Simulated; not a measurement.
# SrPdSn3, PBE: a self-consistent calculation at fixed positions

Program: an electronic-structure code (development build), plane waves with its own PAW datasets. The cell matches entry 1523463 of the Crystallography Open Database, at 1.030 times its volume per atom.

## Input

Lengths are in Å, energies in eV and positions fractional. Keys for the starting density, mixing and convergence are left out.

```yaml
crystal:
  lattice:
    - [0.0, 4.837254, 0.0]
    - [4.837254, 0.0, 0.0]
    - [2.418627, 2.418627, -5.670392]
  atoms:
    - { symbol: Sr, position: [0.0, 0.0, 0.0] }
    - { symbol: Pd, position: [0.642, 0.642, 0.716] }
    - { symbol: Sn, position: [0.745, 0.245, 0.51] }
    - { symbol: Sn, position: [0.245, 0.745, 0.51] }
    - { symbol: Sn, position: [0.409, 0.409, 0.182] }
kpoints:
  mp_grid: { grid: [4, 4, 3], shift: [0.5, 0.5, 0.5] }
magnetization:
  spin_polarized: false
scf:
  occupations: { method: fermi_dirac }
  lower_state_search: "off"
hamiltonian:
  pseudopotentials: { kind: paw }
  xc: pbe
basis:
  ecutwfc: 420
```

## Result

- Free energy: -28592.4267 eV per cell, -5718.4853 eV per atom (its zero depends on the PAW datasets)
- Energy extrapolated to zero smearing: -28592.3921 eV per cell
- Valence electrons: 70
- k-points at the start of the run: 16
- Spin: not polarised

Electrons near each atom are the smooth valence density's integral over a sphere (radii in Å: Sr 1.40, Pd 1.40, Sn 1.40). The spheres may overlap, only waves up to 11 Å⁻¹ are summed, and the values aren't ionic charges.

| Atom | Electrons |
|---|---|
| Sr 1 | 7.99 |
| Pd 2 | 17.40 |
| Sn 3 | 12.27 |
| Sn 4 | 12.27 |
| Sn 5 | 12.30 |

Long-wave Fourier components of the smooth valence density, as its integral over the cell times exp(-iG·r), in electrons:

| h k l | d, Å | Re | Im |
|---|---|---|---|
| 0 0 1 | 5.670 | -14.3 | 6.28 |
| 0 1 0 | 4.449 | -11.6 | 5.70 |
| 0 1 1 | 4.449 | -11.6 | -5.70 |
| 1 0 0 | 4.449 | -11.6 | 5.70 |
| 1 0 1 | 4.449 | -11.6 | -5.70 |
| 1 1 1 | 3.421 | 8.98 | 0.00 |
| 1 -1 0 | 3.421 | 8.99 | 0.00 |
| 0 1 2 | 2.979 | 16.1 | 2.85 |
| 0 1 -1 | 2.979 | 16.1 | -2.84 |
| 1 0 2 | 2.979 | 16.1 | 2.85 |
| 1 0 -1 | 2.979 | 16.1 | -2.84 |
| 1 1 0 | 2.929 | 21.2 | -2.89 |
| 1 1 2 | 2.929 | 21.2 | 2.89 |
| 1 -1 1 | 2.929 | 21.2 | 2.89 |

This state isn't known to be the ground state.
